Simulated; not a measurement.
# FeNb3O12K4, r2SCAN: a self-consistent calculation at fixed positions

Program: an electronic-structure code (development build), plane waves with its own PAW datasets. The cell is a crystal's, with a point defect. It was generated, and needn't be a real material.

## Input

Lengths are in Å, energies in eV and positions fractional. Keys for the starting density, mixing and convergence are left out.

```yaml
crystal:
  lattice:
    - [4.00486198, 4.00486198, 0.0]
    - [-4.00486198, 4.00486198, 0.0]
    - [0.0, 0.0, 8.00972395]
  atoms:
    - { symbol: Fe, position: [0.0, 0.0, 0.0], spin: 4.0 }
    - { symbol: Nb, position: [0.0, 0.0, 0.5] }
    - { symbol: Nb, position: [0.5, 0.5, 0.0] }
    - { symbol: Nb, position: [0.5, 0.5, 0.5] }
    - { symbol: O, position: [0.25, 0.75, 0.0] }
    - { symbol: O, position: [0.25, 0.75, 0.5] }
    - { symbol: O, position: [0.75, 0.25, 0.0] }
    - { symbol: O, position: [0.75, 0.25, 0.5] }
    - { symbol: O, position: [0.25, 0.25, 0.0] }
    - { symbol: O, position: [0.25, 0.25, 0.5] }
    - { symbol: O, position: [0.75, 0.75, 0.0] }
    - { symbol: O, position: [0.75, 0.75, 0.5] }
    - { symbol: O, position: [0.0, 0.0, 0.25] }
    - { symbol: O, position: [0.0, 0.0, 0.75] }
    - { symbol: O, position: [0.5, 0.5, 0.25] }
    - { symbol: O, position: [0.5, 0.5, 0.75] }
    - { symbol: K, position: [0.5, 0.0, 0.25] }
    - { symbol: K, position: [0.5, 0.0, 0.75] }
    - { symbol: K, position: [0.0, 0.5, 0.25] }
    - { symbol: K, position: [0.0, 0.5, 0.75] }
kpoints:
  mp_grid: { grid: [3, 3, 3], shift: [0.5, 0.5, 0.5] }
magnetization:
  spin_polarized: true
scf:
  occupations: { method: fermi_dirac }
hamiltonian:
  pseudopotentials: { kind: paw }
  xc: r2scan
basis:
  ecutwfc: 500
total_charge: -1
```

## Result

- Free energy: -31178.0148 eV per cell, -1558.9007 eV per atom (its zero depends on the PAW datasets)
- Energy extrapolated to zero smearing: -31177.9838 eV per cell
- Valence electrons: 164
- k-points at the start of the run: 6
- Spin: collinear
- Total spin moment of the cell: about 4.1 μB

Electrons near each atom are the smooth valence density's integral over a sphere (radii in Å: Fe 1.40, Nb 1.40, O 0.95, K 1.40). The spheres may overlap, only waves up to 11 Å⁻¹ are summed, and the values aren't ionic charges. The spin moments are the program's own, from other spheres that don't overlap.

| Atom | Electrons | Spin moment, μB |
|---|---|---|
| Fe 1 | 15.83 | 3.44 |
| Nb 2 | 11.88 | 0.01 |
| Nb 3 | 11.88 | 0.02 |
| Nb 4 | 11.88 | 0.00 |
| O 5 | 5.70 | 0.05 |
| O 6 | 5.80 | 0.00 |
| O 7 | 5.70 | 0.05 |
| O 8 | 5.80 | 0.00 |
| O 9 | 5.70 | 0.05 |
| O 10 | 5.80 | 0.00 |
| O 11 | 5.70 | 0.05 |
| O 12 | 5.80 | 0.00 |
| O 13 | 5.71 | 0.06 |
| O 14 | 5.71 | 0.06 |
| O 15 | 5.80 | 0.00 |
| O 16 | 5.80 | 0.00 |
| K 17 | 7.94 | 0.00 |
| K 18 | 7.94 | 0.00 |
| K 19 | 7.94 | 0.00 |
| K 20 | 7.94 | 0.00 |

Long-wave Fourier components of the smooth valence density, as its integral over the cell times exp(-iG·r), in electrons:

| h k l | d, Å | Re | Im |
|---|---|---|---|
| 0 0 1 | 8.010 | 3.54 | 0.00 |
| 0 1 0 | 5.664 | 3.81 | 0.00 |
| 1 0 0 | 5.664 | 3.81 | 0.00 |
| 0 1 1 | 4.624 | 4.01 | 0.00 |
| 0 1 -1 | 4.624 | 4.01 | 0.00 |
| 1 0 1 | 4.624 | 4.01 | 0.00 |
| 1 0 -1 | 4.624 | 4.01 | 0.00 |
| 1 1 0 | 4.005 | 33.7 | 0.00 |
| 1 -1 0 | 4.005 | 33.7 | 0.00 |
| 0 0 2 | 4.005 | 33.6 | 0.00 |
| 1 1 1 | 3.582 | 4.30 | 0.00 |
| 1 1 -1 | 3.582 | 4.30 | 0.00 |
| 1 -1 1 | 3.582 | 4.30 | 0.00 |
| 1 -1 -1 | 3.582 | 4.30 | 0.00 |

This state isn't known to be the ground state.
